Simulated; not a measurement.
# Cu4S4, B3LYP: a self-consistent calculation at fixed positions

Program: an electronic-structure code (development build), plane waves with its own PAW datasets. The cell is a known structure type with other elements put in, then strained and with its atoms displaced. It was generated, and needn't be a real material.

## Input

Lengths are in Å, energies in eV and positions fractional. Keys for the starting density, mixing and convergence are left out.

```yaml
crystal:
  lattice:
    - [-0.081428, 5.318091, -0.081897]
    - [5.215448, -0.081428, -0.059343]
    - [2.62675, 2.700777, -5.302953]
  atoms:
    - { symbol: Cu, position: [0.009176, 0.965581, 0.002999] }
    - { symbol: Cu, position: [0.741133, 0.237194, 0.519043] }
    - { symbol: Cu, position: [0.499325, 0.493524, 0.00922] }
    - { symbol: Cu, position: [0.272958, 0.75947, 0.495426] }
    - { symbol: S, position: [0.363259, 0.328277, 0.753394] }
    - { symbol: S, position: [0.672338, 0.138186, 0.253564] }
    - { symbol: S, position: [0.884651, 0.906232, 0.761622] }
    - { symbol: S, position: [0.092137, 0.619279, 0.259989] }
kpoints:
  mp_grid: { grid: [2, 3, 2], shift: [0, 0, 0] }
magnetization:
  spin_polarized: false
scf:
  occupations: { method: gaussian, width: 0.0118 }
hamiltonian:
  pseudopotentials: { kind: paw }
  xc: b3lyp
basis:
  ecutwfc: 420
```

## Result

The hybrid ran on the mesh above. Its free energy and density were then corrected to a 4×4×4 mesh, by adding the change that a BLYP run showed between the two meshes.

- Free energy: -30156.2394 eV per cell, -3769.5299 eV per atom (its zero depends on the PAW datasets)
- Valence electrons: 100
- k-points at the start of the run: 8
- Spin: not polarised

Electrons near each atom are the smooth valence density's integral over a sphere (radii in Å: Cu 1.40, S 1.32). The spheres may overlap, only waves up to 11 Å⁻¹ are summed, and the values aren't ionic charges.

| Atom | Electrons |
|---|---|
| Cu 1 | 19.31 |
| Cu 2 | 19.20 |
| Cu 3 | 18.46 |
| Cu 4 | 18.51 |
| S 5 | 5.48 |
| S 6 | 5.40 |
| S 7 | 5.50 |
| S 8 | 5.50 |

Long-wave Fourier components of the smooth valence density, as the integral over the cell of the density times exp(-iG·r), in electrons:

| h k l | d, Å | Re | Im |
|---|---|---|---|
| 0 0 1 | 5.229 | 0.13 | 0.21 |
| 1 0 1 | 4.800 | 2.71 | -1.41 |
| 0 1 1 | 4.710 | 1.19 | 5.43 |
| 1 0 0 | 4.678 | -1.43 | 0.12 |
| 0 1 0 | 4.622 | 3.10 | 1.23 |
| 1 -1 0 | 3.781 | -0.57 | -3.28 |
| 1 1 1 | 3.664 | 0.12 | 3.67 |
| 1 -1 1 | 3.072 | 58.7 | 2.08 |
| 1 1 2 | 3.056 | 57.3 | -13.1 |
| 1 -1 -1 | 3.056 | 58.2 | -14.2 |
| 1 0 2 | 2.958 | 0.10 | -0.19 |
| 1 1 0 | 2.948 | 57.2 | 11.6 |
| 0 1 2 | 2.930 | -3.40 | 5.06 |
| 1 0 -1 | 2.873 | 3.86 | -0.62 |

This state isn't known to be the ground state.
